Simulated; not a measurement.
# Th2C4, r2SCAN: a self-consistent calculation at fixed positions

Program: an electronic-structure code (development build), plane waves with its own PAW datasets. The cell is strained, with displaced atoms. It was generated, and needn't be a real material.

## Input

Lengths are in Å, energies in eV and positions fractional. Keys for the starting density, mixing and convergence are left out.

```yaml
crystal:
  lattice:
    - [3.266671, 2.121371, -0.000592]
    - [3.266018, -2.120365, -0.000599]
    - [1.588825, 0.000233, -6.374334]
  atoms:
    - { symbol: Th, position: [0.228483, 0.755926, 0.75764] }
    - { symbol: Th, position: [0.783665, 0.160253, 0.270218] }
    - { symbol: C, position: [0.474316, 0.116299, 0.916737] }
    - { symbol: C, position: [0.833393, 0.616197, 0.598262] }
    - { symbol: C, position: [0.546159, 0.8566, 0.075841] }
    - { symbol: C, position: [0.177459, 0.38463, 0.427531] }
kpoints:
  mp_grid: { grid: [5, 5, 3], shift: [0.0, 0.0, 0.0] }
magnetization:
  spin_polarized: false
scf:
  occupations: { method: methfessel_paxton, width: 0.0134 }
  lower_state_search: "off"
hamiltonian:
  pseudopotentials: { kind: paw }
  xc: r2scan
basis:
  ecutwfc: 500
```

## Result

- Free energy: -27495.2486 eV per cell, -4582.5414 eV per atom (its zero depends on the PAW datasets)
- Energy extrapolated to zero smearing: -27495.2486 eV per cell
- Valence electrons: 40
- k-points at the start of the run: 38
- Spin: not polarised

Electrons near each atom are the smooth valence density's integral over a sphere (radii in Å: Th 1.40, C 1.06). The spheres may overlap, only waves up to 11 Å⁻¹ are summed, and the values aren't ionic charges.

| Atom | Electrons |
|---|---|
| Th 1 | 8.83 |
| Th 2 | 8.72 |
| C 3 | 4.41 |
| C 4 | 3.98 |
| C 5 | 4.36 |
| C 6 | 3.90 |

Long-wave Fourier components of the smooth valence density, as the integral over the cell of the density times exp(-iG·r), in electrons:

| h k l | d, Å | Re | Im |
|---|---|---|---|
| 0 0 1 | 6.374 | -0.68 | 0.74 |
| 1 0 0 | 3.526 | -1.27 | 0.19 |
| 0 1 0 | 3.525 | 2.43 | 1.14 |
| 1 0 1 | 3.278 | 0.51 | -0.42 |
| 0 1 1 | 3.277 | -2.32 | -1.15 |
| 0 0 2 | 3.187 | -3.63 | 1.26 |
| 1 1 0 | 3.169 | -0.71 | 2.01 |
| 1 1 1 | 3.159 | 0.71 | -0.70 |
| 1 0 -1 | 2.923 | -11.3 | 0.05 |
| 0 1 -1 | 2.922 | 12.1 | 2.78 |
| 1 1 -1 | 2.598 | -0.25 | -0.17 |
| 1 1 2 | 2.581 | -12.0 | 0.08 |
| 1 0 2 | 2.541 | 1.29 | -0.46 |
| 0 1 2 | 2.540 | 3.88 | 0.21 |

This state isn't known to be the ground state.
